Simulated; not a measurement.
# Cd4As4Na3, r2SCAN: a self-consistent calculation at fixed positions

Program: an electronic-structure code (development build), plane waves with its own PAW datasets. The cell is a crystal's, with a point defect. It was generated, and needn't be a real material.

## Input

Lengths are in Å, energies in eV and positions fractional. Keys for the starting density, mixing and convergence are left out.

```yaml
crystal:
  lattice:
    - [7.491867, -0.005104, -0.027489]
    - [-0.003012, 4.383932, -0.01381]
    - [-0.029188, -0.024845, 7.842077]
  atoms:
    - { symbol: Cd, position: [0.346481, 0.769879, 0.061129] }
    - { symbol: Cd, position: [0.158355, 0.234759, 0.552113] }
    - { symbol: Cd, position: [0.862973, 0.705857, 0.402241] }
    - { symbol: Cd, position: [0.651986, 0.272369, 0.918322] }
    - { symbol: As, position: [0.725606, 0.709793, 0.089252] }
    - { symbol: As, position: [0.778001, 0.234292, 0.610518] }
    - { symbol: As, position: [0.199611, 0.724668, 0.417571] }
    - { symbol: As, position: [0.275997, 0.243476, 0.888553] }
    - { symbol: Na, position: [0.499019, 0.758997, 0.669549] }
    - { symbol: Na, position: [0.001596, 0.189704, 0.190949] }
    - { symbol: Na, position: [0.971761, 0.778759, 0.870091] }
kpoints:
  mp_grid: { grid: [3, 4, 3], shift: [0.5, 0.5, 0.0] }
magnetization:
  spin_polarized: false
scf:
  occupations: { method: fermi_dirac }
  lower_state_search: "off"
hamiltonian:
  pseudopotentials: { kind: paw }
  xc: r2scan
basis:
  ecutwfc: 500
```

## Result

- Free energy: -56999.6962 eV per cell, -5181.7906 eV per atom (its zero depends on the PAW datasets)
- Energy extrapolated to zero smearing: -56999.6350 eV per cell
- Valence electrons: 167
- k-points at the start of the run: 18
- Spin: not polarised

Electrons near each atom are the smooth valence density's integral over a sphere (radii in Å: Cd 1.40, As 1.40, Na 1.40). The spheres may overlap, only waves up to 11 Å⁻¹ are summed, and the values aren't ionic charges.

| Atom | Electrons |
|---|---|
| Cd 1 | 18.73 |
| Cd 2 | 18.91 |
| Cd 3 | 18.83 |
| Cd 4 | 18.89 |
| As 5 | 14.23 |
| As 6 | 14.05 |
| As 7 | 14.28 |
| As 8 | 14.13 |
| Na 9 | 8.26 |
| Na 10 | 8.31 |
| Na 11 | 8.36 |

Long-wave Fourier components of the smooth valence density, as its integral over the cell times exp(-iG·r), in electrons:

| h k l | d, Å | Re | Im |
|---|---|---|---|
| 0 0 1 | 7.842 | 5.00 | 6.67 |
| 1 0 0 | 7.492 | 11.5 | 0.31 |
| 1 0 -1 | 5.437 | -32.5 | 19.2 |
| 1 0 1 | 5.397 | -33.0 | -9.03 |
| 0 1 0 | 4.384 | -1.89 | 6.95 |
| 0 0 2 | 3.921 | 42.3 | 3.44 |
| 0 1 -1 | 3.837 | -33.3 | -1.64 |
| 0 1 1 | 3.816 | 37.7 | 5.27 |
| 1 -1 0 | 3.786 | 2.41 | -4.27 |
| 1 1 0 | 3.781 | 1.08 | -11.7 |
| 2 0 0 | 3.746 | -39.7 | 0.86 |
| 1 0 -2 | 3.485 | -4.03 | -20.6 |
| 1 0 2 | 3.463 | 0.79 | 2.59 |
| 1 1 -1 | 3.418 | 15.9 | -4.32 |

This state isn't known to be the ground state.
